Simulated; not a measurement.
# Sb4Pr2Pd2, PBE: a self-consistent calculation at fixed positions

Program: an electronic-structure code (development build), plane waves with its own PAW datasets. The cell matches entry 1526712 of the Crystallography Open Database, at 1.006 times its volume per atom.

## Input

Lengths are in Å, energies in eV and positions fractional. Keys for the starting density, mixing and convergence are left out.

```yaml
crystal:
  lattice:
    - [4.485441, 0.0, 0.0]
    - [0.0, 4.485441, 0.0]
    - [0.0, 0.0, 9.839128]
  atoms:
    - { symbol: Sb, position: [0.75, 0.25, 0.5] }
    - { symbol: Sb, position: [0.25, 0.75, 0.5] }
    - { symbol: Sb, position: [0.25, 0.25, 0.6564] }
    - { symbol: Sb, position: [0.75, 0.75, 0.3436] }
    - { symbol: Pr, position: [0.25, 0.25, 0.2622] }
    - { symbol: Pr, position: [0.75, 0.75, 0.7378] }
    - { symbol: Pd, position: [0.75, 0.25, 0.0] }
    - { symbol: Pd, position: [0.25, 0.75, 0.0] }
kpoints:
  mp_grid: { grid: [4, 4, 2], shift: [0.0, 0.0, 0.0] }
magnetization:
  spin_polarized: false
scf:
  occupations: { method: fermi_dirac }
  lower_state_search: "off"
hamiltonian:
  pseudopotentials: { kind: paw }
  xc: pbe
basis:
  ecutwfc: 420
```

## Result

- Free energy: -53748.2788 eV per cell, -6718.5349 eV per atom (its zero depends on the PAW datasets)
- Energy extrapolated to zero smearing: -53747.8575 eV per cell
- Valence electrons: 122
- k-points at the start of the run: 12
- Spin: not polarised

Electrons near each atom are the smooth valence density's integral over a sphere (radii in Å: Sb 1.40, Pr 1.40, Pd 1.40). The spheres may overlap, only waves up to 11 Å⁻¹ are summed, and the values aren't ionic charges.

| Atom | Electrons |
|---|---|
| Sb 1 | 13.52 |
| Sb 2 | 13.52 |
| Sb 3 | 13.39 |
| Sb 4 | 13.39 |
| Pr 5 | 10.46 |
| Pr 6 | 10.46 |
| Pd 7 | 16.94 |
| Pd 8 | 16.94 |

Long-wave Fourier components of the smooth valence density, as its integral over the cell times exp(-iG·r), in electrons:

| h k l | d, Å | Re | Im |
|---|---|---|---|
| 0 0 1 | 9.839 | -11.2 | 0.00 |
| 0 0 2 | 4.920 | 27.2 | 0.00 |
| 0 1 1 | 4.081 | 2.46 | 0.00 |
| 0 1 -1 | 4.081 | -2.46 | 0.00 |
| 1 0 1 | 4.081 | 2.46 | 0.00 |
| 1 0 -1 | 4.081 | -2.46 | 0.00 |
| 0 1 2 | 3.315 | -15.5 | 0.00 |
| 0 1 -2 | 3.315 | 15.5 | 0.00 |
| 1 0 2 | 3.315 | -15.5 | 0.00 |
| 1 0 -2 | 3.315 | 15.5 | 0.00 |
| 0 0 3 | 3.280 | 27.7 | 0.00 |
| 1 1 0 | 3.172 | 12.2 | 0.00 |
| 1 -1 0 | 3.172 | -12.2 | 0.00 |
| 1 1 1 | 3.019 | 16.3 | 0.00 |

This state isn't known to be the ground state.
